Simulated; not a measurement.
# Er2Sb2, r2SCAN: a self-consistent calculation at fixed positions

Program: an electronic-structure code (development build), plane waves with its own PAW datasets. The cell matches entry 9008629 of the Crystallography Open Database, at 1.022 times its volume per atom.

## Input

Lengths are in Å, energies in eV and positions fractional. Keys for the starting density, mixing and convergence are left out.

```yaml
crystal:
  lattice:
    - [3.07486695, 6.14973391, 3.07486695]
    - [3.07486695, 0.0, 3.07486695]
    - [-3.07486695, 0.0, 3.07486695]
  atoms:
    - { symbol: Er, position: [0.0, 0.0, 0.0], spin: 3.0 }
    - { symbol: Er, position: [0.5, 0.0, 0.5], spin: 3.0 }
    - { symbol: Sb, position: [0.0, 0.5, 0.5], spin: 0.0 }
    - { symbol: Sb, position: [0.5, 0.5, 0.0], spin: 0.0 }
kpoints:
  mp_grid: { grid: [3, 5, 4], shift: [0.5, 0.0, 0.5] }
magnetization:
  spin_polarized: true
scf:
  occupations: { method: fermi_dirac }
hamiltonian:
  pseudopotentials: { kind: paw }
  xc: r2scan
basis:
  ecutwfc: 500
```

## Result

- Free energy: -37202.7549 eV per cell, -9300.6887 eV per atom (its zero depends on the PAW datasets)
- Energy extrapolated to zero smearing: -37202.7149 eV per cell
- Valence electrons: 74
- k-points at the start of the run: 30 (the crystal's symmetry wasn't imposed)
- Spin: collinear
- Total spin moment of the cell: about 5.8 μB

Electrons near each atom are the smooth valence density's integral over a sphere (radii in Å: Er 1.40, Sb 1.40). The spheres may overlap, only waves up to 11 Å⁻¹ are summed, and the values aren't ionic charges. The spin moments are the program's own, from other spheres that don't overlap.

| Atom | Electrons | Spin moment, μB |
|---|---|---|
| Er 1 | 19.75 | 2.90 |
| Er 2 | 19.75 | 2.90 |
| Sb 3 | 13.34 | -0.02 |
| Sb 4 | 13.34 | -0.02 |

Long-wave Fourier components of the smooth valence density, as its integral over the cell times exp(-iG·r), in electrons:

| h k l | d, Å | Re | Im |
|---|---|---|---|
| 1 0 -1 | 3.551 | 11.3 | 0.00 |
| 2 1 0 | 3.551 | 11.3 | 0.00 |
| 0 1 0 | 3.551 | 11.3 | 0.00 |
| 1 0 1 | 3.551 | 11.3 | 0.00 |
| 2 0 0 | 3.075 | 47.4 | 0.00 |
| 1 1 -1 | 3.075 | 47.4 | 0.00 |
| 1 1 1 | 3.075 | 47.4 | 0.00 |
| 1 -1 1 | 2.174 | 35.0 | 0.00 |
| 1 -1 -1 | 2.174 | 35.0 | 0.00 |
| 3 1 1 | 2.174 | 35.0 | 0.00 |
| 3 1 -1 | 2.174 | 35.0 | 0.00 |
| 2 2 0 | 2.174 | 35.0 | 0.00 |
| 0 0 2 | 2.174 | 35.0 | 0.00 |
| 2 -1 0 | 1.854 | 8.08 | 0.00 |

This state isn't known to be the ground state. An open f shell has many self-consistent states, and a run often ends in a higher one.
